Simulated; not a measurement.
# Au4Sb4, PBE: a self-consistent calculation at fixed positions

Program: an electronic-structure code (development build), plane waves with its own PAW datasets. The cell is a known structure type with other elements put in, then strained and with its atoms displaced. It was generated, and needn't be a real material.

## Input

Lengths are in Å, energies in eV and positions fractional. Keys for the starting density, mixing and convergence are left out.

```yaml
crystal:
  lattice:
    - [7.128247, -0.021248, -0.020858]
    - [-0.018982, 6.469847, 0.018711]
    - [-0.011589, 0.011638, 3.956021]
  atoms:
    - { symbol: Au, position: [0.201748, 0.972703, 0.251101] }
    - { symbol: Au, position: [0.793727, 0.963326, 0.77683] }
    - { symbol: Au, position: [0.681084, 0.451943, 0.792061] }
    - { symbol: Au, position: [0.271589, 0.474309, 0.245136] }
    - { symbol: Sb, position: [0.605854, 0.206637, 0.192084] }
    - { symbol: Sb, position: [0.401485, 0.811384, 0.697215] }
    - { symbol: Sb, position: [0.05546, 0.295376, 0.726972] }
    - { symbol: Sb, position: [0.891617, 0.676513, 0.224169] }
kpoints:
  mp_grid: { grid: [3, 3, 5], shift: [0.0, 0.0, 0.0] }
magnetization:
  spin_polarized: false
scf:
  occupations: { method: fermi_dirac }
  lower_state_search: "off"
hamiltonian:
  pseudopotentials: { kind: paw }
  xc: pbe
basis:
  ecutwfc: 420
```

## Result

- Free energy: -78532.8948 eV per cell, -9816.6119 eV per atom (its zero depends on the PAW datasets)
- Energy extrapolated to zero smearing: -78532.8402 eV per cell
- Valence electrons: 136
- k-points at the start of the run: 23
- Spin: not polarised

Electrons near each atom are the smooth valence density's integral over a sphere (radii in Å: Au 1.40, Sb 1.40). The spheres may overlap, only waves up to 11 Å⁻¹ are summed, and the values aren't ionic charges.

| Atom | Electrons |
|---|---|
| Au 1 | 17.92 |
| Au 2 | 17.94 |
| Au 3 | 18.13 |
| Au 4 | 17.84 |
| Sb 5 | 13.32 |
| Sb 6 | 13.09 |
| Sb 7 | 13.05 |
| Sb 8 | 13.10 |

Long-wave Fourier components of the smooth valence density, as its integral over the cell times exp(-iG·r), in electrons:

| h k l | d, Å | Re | Im |
|---|---|---|---|
| 1 0 0 | 7.128 | 1.79 | 3.01 |
| 0 1 0 | 6.470 | -0.76 | -2.31 |
| 1 -1 0 | 4.805 | 0.00 | -2.75 |
| 1 1 0 | 4.777 | 7.33 | 0.59 |
| 0 0 1 | 3.956 | 6.94 | -0.58 |
| 2 0 0 | 3.564 | -28.4 | -4.10 |
| 1 0 -1 | 3.467 | 27.7 | 13.1 |
| 1 0 1 | 3.450 | -30.0 | 7.78 |
| 0 1 1 | 3.384 | -0.69 | -0.99 |
| 0 1 -1 | 3.366 | -3.65 | -7.14 |
| 0 2 0 | 3.235 | 16.7 | 20.1 |
| 2 -1 0 | 3.130 | 30.6 | 7.70 |
| 2 1 0 | 3.114 | -34.5 | -0.69 |
| 1 -1 -1 | 3.066 | 28.0 | -7.45 |

This state isn't known to be the ground state.
